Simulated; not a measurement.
# O6CoReSr2, r2SCAN: a self-consistent calculation at fixed positions

Program: an electronic-structure code (development build), plane waves with its own PAW datasets. The cell matches entry 4031263 of the Crystallography Open Database, at 1.042 times its volume per atom.

## Input

Lengths are in Å, energies in eV and positions fractional. Keys for the starting density, mixing and convergence are left out.

```yaml
crystal:
  lattice:
    - [0.0, 5.640224, 0.0]
    - [5.640224, 0.0, 0.0]
    - [2.820112, 2.820112, -4.030919]
  atoms:
    - { symbol: O, position: [0.2282, 0.2897, 0.0] }
    - { symbol: O, position: [0.2897, 0.7718, 0.0] }
    - { symbol: O, position: [0.7718, 0.7103, 0.0] }
    - { symbol: O, position: [0.7103, 0.2282, 0.0] }
    - { symbol: Co, position: [0.0, 0.0, 0.0] }
    - { symbol: Re, position: [0.5, 0.5, 0.0] }
    - { symbol: Sr, position: [0.75, 0.25, 0.5] }
    - { symbol: Sr, position: [0.25, 0.75, 0.5] }
    - { symbol: O, position: [0.2575, 0.2575, 0.485] }
    - { symbol: O, position: [0.7425, 0.7425, 0.515] }
kpoints:
  mp_grid: { grid: [4, 4, 5], shift: [0.5, 0.5, 0.5] }
magnetization:
  spin_polarized: false
scf:
  occupations: { method: fermi_dirac, width: 0.0189 }
  lower_state_search: "off"
hamiltonian:
  pseudopotentials: { kind: paw }
  xc: r2scan
basis:
  ecutwfc: 500
```

## Result

- Free energy: -26540.1697 eV per cell, -2654.0170 eV per atom (its zero depends on the PAW datasets)
- Energy extrapolated to zero smearing: -26540.1620 eV per cell
- Valence electrons: 88
- k-points at the start of the run: 40
- Spin: not polarised

Electrons near each atom are the smooth valence density's integral over a sphere (radii in Å: O 0.95, Co 1.39, Re 1.40, Sr 1.40). The spheres may overlap, only waves up to 11 Å⁻¹ are summed, and the values aren't ionic charges.

| Atom | Electrons |
|---|---|
| O 1 | 5.74 |
| O 2 | 5.74 |
| O 3 | 5.74 |
| O 4 | 5.74 |
| Co 5 | 16.62 |
| Re 6 | 14.41 |
| Sr 7 | 7.99 |
| Sr 8 | 7.99 |
| O 9 | 5.73 |
| O 10 | 5.73 |

Long-wave Fourier components of the smooth valence density, as its integral over the cell times exp(-iG·r), in electrons:

| h k l | d, Å | Re | Im |
|---|---|---|---|
| 0 1 0 | 4.622 | 1.87 | 0.00 |
| 0 1 1 | 4.622 | 1.87 | 0.00 |
| 1 0 0 | 4.622 | 1.87 | 0.00 |
| 1 0 1 | 4.622 | 1.87 | 0.00 |
| 0 0 1 | 4.031 | 22.4 | 0.00 |
| 1 1 1 | 3.988 | 21.5 | 0.00 |
| 1 -1 0 | 3.988 | 21.5 | 0.00 |
| 1 1 0 | 2.835 | 19.0 | 0.00 |
| 1 -1 1 | 2.835 | 19.0 | 0.00 |
| 1 -1 -1 | 2.835 | 19.0 | 0.00 |
| 1 1 2 | 2.835 | 19.0 | 0.00 |
| 0 2 1 | 2.820 | 20.9 | 0.00 |
| 2 0 1 | 2.820 | 20.9 | 0.00 |
| 0 1 2 | 2.426 | 5.11 | 0.00 |

This state isn't known to be the ground state.
